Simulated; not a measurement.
# Li2S2O6F2, a composed functional: a self-consistent calculation at fixed positions

Program: an electronic-structure code (development build), plane waves with its own PAW datasets. The cell is strained, with displaced atoms. It was generated, and needn't be a real material.

## Input

Lengths are in Å, energies in eV and positions fractional. Keys for the starting density, mixing and convergence are left out.

```yaml
crystal:
  lattice:
    - [4.206692, 3.837152, -0.015151]
    - [4.200438, -3.830143, 0.030197]
    - [-0.008774, 0.029637, -4.88885]
  atoms:
    - { symbol: Li, position: [0.192116, 0.804164, 0.009144] }
    - { symbol: Li, position: [0.806934, 0.19708, 0.00595] }
    - { symbol: S, position: [0.288247, 0.287187, 0.727161] }
    - { symbol: S, position: [0.704617, 0.706006, 0.274074] }
    - { symbol: O, position: [0.531985, 0.215267, 0.786304] }
    - { symbol: O, position: [0.780907, 0.465225, 0.215074] }
    - { symbol: O, position: [0.465002, 0.788163, 0.213498] }
    - { symbol: O, position: [0.210711, 0.527901, 0.773309] }
    - { symbol: F, position: [0.268183, 0.27092, 0.417179] }
    - { symbol: F, position: [0.725964, 0.735059, 0.577732] }
    - { symbol: O, position: [0.132347, 0.128773, 0.821603] }
    - { symbol: O, position: [0.867757, 0.86314, 0.170681] }
kpoints:
  mp_grid: { grid: [3, 3, 4], shift: [0.5, 0.0, 0.0] }
magnetization:
  spin_polarized: false
scf:
  occupations: { method: fermi_dirac, width: 0.0461 }
  lower_state_search: "off"
hamiltonian:
  pseudopotentials: { kind: paw }
  xc: { exchange: { slater: 0.86, pbe: 0.14 }, correlation: pbe }
basis:
  ecutwfc: 420
```

## Result

- Free energy: -6997.4720 eV per cell, -583.1227 eV per atom (its zero depends on the PAW datasets)
- Energy extrapolated to zero smearing: -6997.4720 eV per cell
- Valence electrons: 68
- k-points at the start of the run: 19
- Spin: not polarised

Electrons near each atom are the smooth valence density's integral over a sphere (radii in Å: Li 1.40, S 1.32, O 0.95, F 0.96). The spheres may overlap, only waves up to 11 Å⁻¹ are summed, and the values aren't ionic charges.

| Atom | Electrons |
|---|---|
| Li 1 | 3.52 |
| Li 2 | 3.58 |
| S 3 | 10.98 |
| S 4 | 10.88 |
| O 5 | 5.94 |
| O 6 | 5.98 |
| O 7 | 5.96 |
| O 8 | 5.99 |
| F 9 | 6.84 |
| F 10 | 6.86 |
| O 11 | 6.03 |
| O 12 | 5.98 |

Long-wave Fourier components of the smooth valence density, as its integral over the cell times exp(-iG·r), in electrons:

| h k l | d, Å | Re | Im |
|---|---|---|---|
| 1 0 0 | 5.670 | -3.27 | -0.13 |
| 0 1 0 | 5.660 | -3.01 | -0.11 |
| 0 0 1 | 4.889 | 1.78 | -0.20 |
| 1 1 0 | 4.204 | -15.0 | -0.25 |
| 1 -1 0 | 3.833 | 16.6 | 0.06 |
| 0 1 -1 | 3.720 | -9.88 | -0.19 |
| 1 0 1 | 3.714 | 18.5 | 0.73 |
| 1 0 -1 | 3.691 | -9.96 | 0.15 |
| 0 1 1 | 3.679 | 18.7 | 0.21 |
| 1 1 -1 | 3.193 | 24.3 | 0.27 |
| 1 1 1 | 3.182 | 2.23 | -0.47 |
| 1 -1 1 | 3.034 | -10.6 | -0.62 |
| 1 -1 -1 | 2.999 | -9.97 | -0.97 |
| 2 0 0 | 2.835 | -16.8 | -0.80 |

This state isn't known to be the ground state.
